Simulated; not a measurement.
# Si8, a composed functional: a self-consistent calculation at fixed positions

Program: an electronic-structure code (development build), plane waves with its own PAW datasets. The cell is strained, with displaced atoms. It was generated, and needn't be a real material.

## Input

Lengths are in Å, energies in eV and positions fractional. Keys for the starting density, mixing and convergence are left out.

```yaml
crystal:
  lattice:
    - [-2.247354, 2.285469, 3.749671]
    - [0.022242, -4.330543, 4.871862]
    - [2.406942, 2.295196, 1.342985]
  atoms:
    - { symbol: Si, position: [0.670515, 0.427321, 0.679367] }
    - { symbol: Si, position: [0.18024, 0.913183, 0.15981] }
    - { symbol: Si, position: [0.920559, 0.669796, 0.939494] }
    - { symbol: Si, position: [0.410431, 0.185676, 0.421545] }
    - { symbol: Si, position: [0.577265, 0.822467, 0.554741] }
    - { symbol: Si, position: [0.070607, 0.33768, 0.080623] }
    - { symbol: Si, position: [0.825846, 0.071999, 0.853102] }
    - { symbol: Si, position: [0.320587, 0.574375, 0.329447] }
kpoints:
  mp_grid: { grid: [4, 3, 5], shift: [0.0, 0.5, 0.5] }
magnetization:
  spin_polarized: false
scf:
  occupations: { method: methfessel_paxton, width: 0.018 }
  lower_state_search: "off"
hamiltonian:
  pseudopotentials: { kind: paw }
  xc: { exchange: r2scan, correlation: pbe }
basis:
  ecutwfc: 500
```

## Result

- Free energy: -5107.8619 eV per cell, -638.4827 eV per atom (its zero depends on the PAW datasets)
- Energy extrapolated to zero smearing: -5107.8619 eV per cell
- Valence electrons: 32
- k-points at the start of the run: 31
- Spin: not polarised

Electrons near each atom are the smooth valence density's integral over a sphere (radii in Å: Si 1.40). The spheres may overlap, only waves up to 11 Å⁻¹ are summed, and the values aren't ionic charges.

| Atom | Electrons |
|---|---|
| Si 1 | 3.87 |
| Si 2 | 3.86 |
| Si 3 | 4.02 |
| Si 4 | 3.88 |
| Si 5 | 3.88 |
| Si 6 | 3.98 |
| Si 7 | 3.80 |
| Si 8 | 3.97 |

Long-wave Fourier components of the smooth valence density, as its integral over the cell times exp(-iG·r), in electrons:

| h k l | d, Å | Re | Im |
|---|---|---|---|
| 0 1 0 | 6.127 | -0.63 | 0.28 |
| 1 0 0 | 4.503 | 0.07 | -0.14 |
| 1 1 0 | 4.334 | -0.17 | 0.12 |
| 0 0 1 | 3.355 | 0.34 | -0.43 |
| 0 1 -1 | 3.279 | 0.03 | 0.02 |
| 1 0 1 | 3.246 | 0.35 | 0.20 |
| 1 -1 0 | 3.184 | -0.04 | 0.01 |
| 0 2 0 | 3.063 | -0.01 | 0.22 |
| 1 2 0 | 3.009 | 0.35 | 0.13 |
| 1 1 1 | 2.872 | 0.28 | 0.29 |
| 1 -1 1 | 2.865 | -0.10 | 0.03 |
| 0 1 1 | 2.693 | 0.17 | 0.04 |
| 0 2 -1 | 2.578 | 0.21 | -0.25 |
| 1 1 -1 | 2.478 | -0.02 | -0.04 |

This state isn't known to be the ground state.
